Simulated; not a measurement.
# Cu2TmGe2, PBE +U: a self-consistent calculation at fixed positions

Program: an electronic-structure code (development build), plane waves with its own PAW datasets. The cell matches entry 1533159 of the Crystallography Open Database, at 1.050 times its volume per atom.

## Input

Lengths are in Å, energies in eV and positions fractional. Keys for the starting density, mixing and convergence are left out.

```yaml
crystal:
  lattice:
    - [-2.02845011, 2.02845011, 5.24878669]
    - [2.02845011, -2.02845011, 5.24878669]
    - [2.02845011, 2.02845011, -5.24878669]
  atoms:
    - { symbol: Cu, position: [0.3823, 0.3823, 0.0], spin: 0.0 }
    - { symbol: Cu, position: [0.6177, 0.6177, 0.0], spin: 2.86 }
    - { symbol: Tm, position: [0.0, 0.0, 0.0], spin: -0.63 }
    - { symbol: Ge, position: [0.75, 0.25, 0.5] }
    - { symbol: Ge, position: [0.25, 0.75, 0.5] }
kpoints:
  mp_grid: { grid: [5, 5, 6], shift: [0.0, 0.0, 0.0] }
magnetization:
  spin_polarized: true
scf:
  occupations: { method: fermi_dirac }
  lower_state_search: "off"
hamiltonian:
  pseudopotentials: { kind: paw }
  xc: pbe
  hubbard:
    projectors: all-electron-ortho-atomic
    sites:
      - { species: Cu, l: d, u: 6.27, j: 0.6 }
      - { species: Tm, l: f, u: 6.39, j: 0.61 }
basis:
  ecutwfc: 420
```

## Result

- Free energy: -34751.2951 eV per cell, -6950.2590 eV per atom (its zero depends on the PAW datasets)
- Valence electrons: 89
- Spin: collinear
- Total spin moment of the cell: about -1.1 μB

Electrons near each atom are the smooth valence density's integral over a sphere (radii in Å: Cu 1.40, Tm 1.40, Ge 1.40). The spheres may overlap, only waves up to 11 Å⁻¹ are summed, and the values aren't ionic charges. The spin moments are the program's own, from other spheres that don't overlap.

| Atom | Electrons | Spin moment, μB |
|---|---|---|
| Cu 1 | 18.94 | 0.00 |
| Cu 2 | 18.94 | 0.00 |
| Tm 3 | 20.96 | -1.08 |
| Ge 4 | 13.05 | 0.00 |
| Ge 5 | 13.05 | 0.00 |

Long-wave Fourier components of the smooth valence density, as its integral over the cell times exp(-iG·r), in electrons:

| h k l | d, Å | Re | Im |
|---|---|---|---|
| 1 1 -1 | 5.249 | -1.20 | 0.00 |
| 0 1 0 | 3.784 | -5.87 | 0.00 |
| 0 1 -1 | 3.784 | -5.88 | 0.00 |
| 1 0 0 | 3.784 | -5.87 | 0.00 |
| 1 0 -1 | 3.784 | -5.88 | 0.00 |
| 0 0 1 | 2.869 | 25.2 | 0.00 |
| 1 -1 0 | 2.869 | 25.2 | 0.00 |
| 2 1 -2 | 2.650 | 31.3 | 0.00 |
| 1 2 -2 | 2.650 | 31.3 | 0.00 |
| 1 2 -1 | 2.650 | 31.3 | 0.00 |
| 2 1 -1 | 2.650 | 31.3 | 0.00 |
| 2 2 -2 | 2.624 | 5.43 | 0.00 |
| 2 0 -1 | 2.517 | 33.9 | 0.00 |
| 0 2 -1 | 2.517 | 33.9 | 0.00 |

This state isn't known to be the ground state. An open f shell has many self-consistent states, and a run often ends in a higher one.
